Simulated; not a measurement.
# LiSiC4N4, r2SCAN: a self-consistent calculation at fixed positions

Program: an electronic-structure code (development build), plane waves with its own PAW datasets. The cell is a known structure type with other elements put in, at an estimated volume. It was generated, and needn't be a real material.

## Input

Lengths are in Å, energies in eV and positions fractional. Keys for the starting density, mixing and convergence are left out.

```yaml
crystal:
  lattice:
    - [5.669726, 0.0, 0.0]
    - [0.0, 5.669726, 0.0]
    - [0.0, 0.0, 5.669726]
  atoms:
    - { symbol: Li, position: [0.5, 0.5, 0.5] }
    - { symbol: Si, position: [0.0, 0.0, 0.0] }
    - { symbol: C, position: [0.83314, 0.16686, 0.16686] }
    - { symbol: C, position: [0.16686, 0.16686, 0.83314] }
    - { symbol: C, position: [0.16686, 0.83314, 0.16686] }
    - { symbol: C, position: [0.83314, 0.83314, 0.83314] }
    - { symbol: "N", position: [0.7129, 0.2871, 0.2871] }
    - { symbol: "N", position: [0.2871, 0.2871, 0.7129] }
    - { symbol: "N", position: [0.2871, 0.7129, 0.2871] }
    - { symbol: "N", position: [0.7129, 0.7129, 0.7129] }
kpoints:
  mp_grid: { grid: [3, 3, 3], shift: [0.0, 0.0, 0.0] }
magnetization:
  spin_polarized: false
scf:
  occupations: { method: fermi_dirac }
  lower_state_search: "off"
hamiltonian:
  pseudopotentials: { kind: paw }
  xc: r2scan
basis:
  ecutwfc: 500
```

## Result

- Free energy: -3385.0952 eV per cell, -338.5095 eV per atom (its zero depends on the PAW datasets)
- Energy extrapolated to zero smearing: -3384.9830 eV per cell
- Valence electrons: 43
- k-points at the start of the run: 4
- Spin: not polarised

Electrons near each atom are the smooth valence density's integral over a sphere (radii in Å: Li 1.40, Si 1.40, C 1.06, N 1.02). The spheres may overlap, only waves up to 11 Å⁻¹ are summed, and the values aren't ionic charges.

| Atom | Electrons |
|---|---|
| Li 1 | 3.04 |
| Si 2 | 6.25 |
| C 3 | 4.85 |
| C 4 | 4.85 |
| C 5 | 4.85 |
| C 6 | 4.85 |
| N 7 | 5.20 |
| N 8 | 5.20 |
| N 9 | 5.20 |
| N 10 | 5.20 |

Long-wave Fourier components of the smooth valence density, as its integral over the cell times exp(-iG·r), in electrons:

| h k l | d, Å | Re | Im |
|---|---|---|---|
| 0 0 1 | 5.670 | 2.77 | 0.00 |
| 0 1 0 | 5.670 | 2.77 | 0.00 |
| 1 0 0 | 5.670 | 2.77 | 0.00 |
| 0 1 1 | 4.009 | 7.79 | 0.00 |
| 0 1 -1 | 4.009 | 7.79 | 0.00 |
| 1 0 1 | 4.009 | 7.79 | 0.00 |
| 1 0 -1 | 4.009 | 7.79 | 0.00 |
| 1 1 0 | 4.009 | 7.79 | 0.00 |
| 1 -1 0 | 4.009 | 7.79 | 0.00 |
| 1 1 1 | 3.273 | 0.52 | -19.6 |
| 1 1 -1 | 3.273 | 0.52 | 19.6 |
| 1 -1 1 | 3.273 | 0.52 | 19.6 |
| 1 -1 -1 | 3.273 | 0.52 | -19.6 |
| 0 0 2 | 2.835 | -12.8 | 0.00 |

This state isn't known to be the ground state.
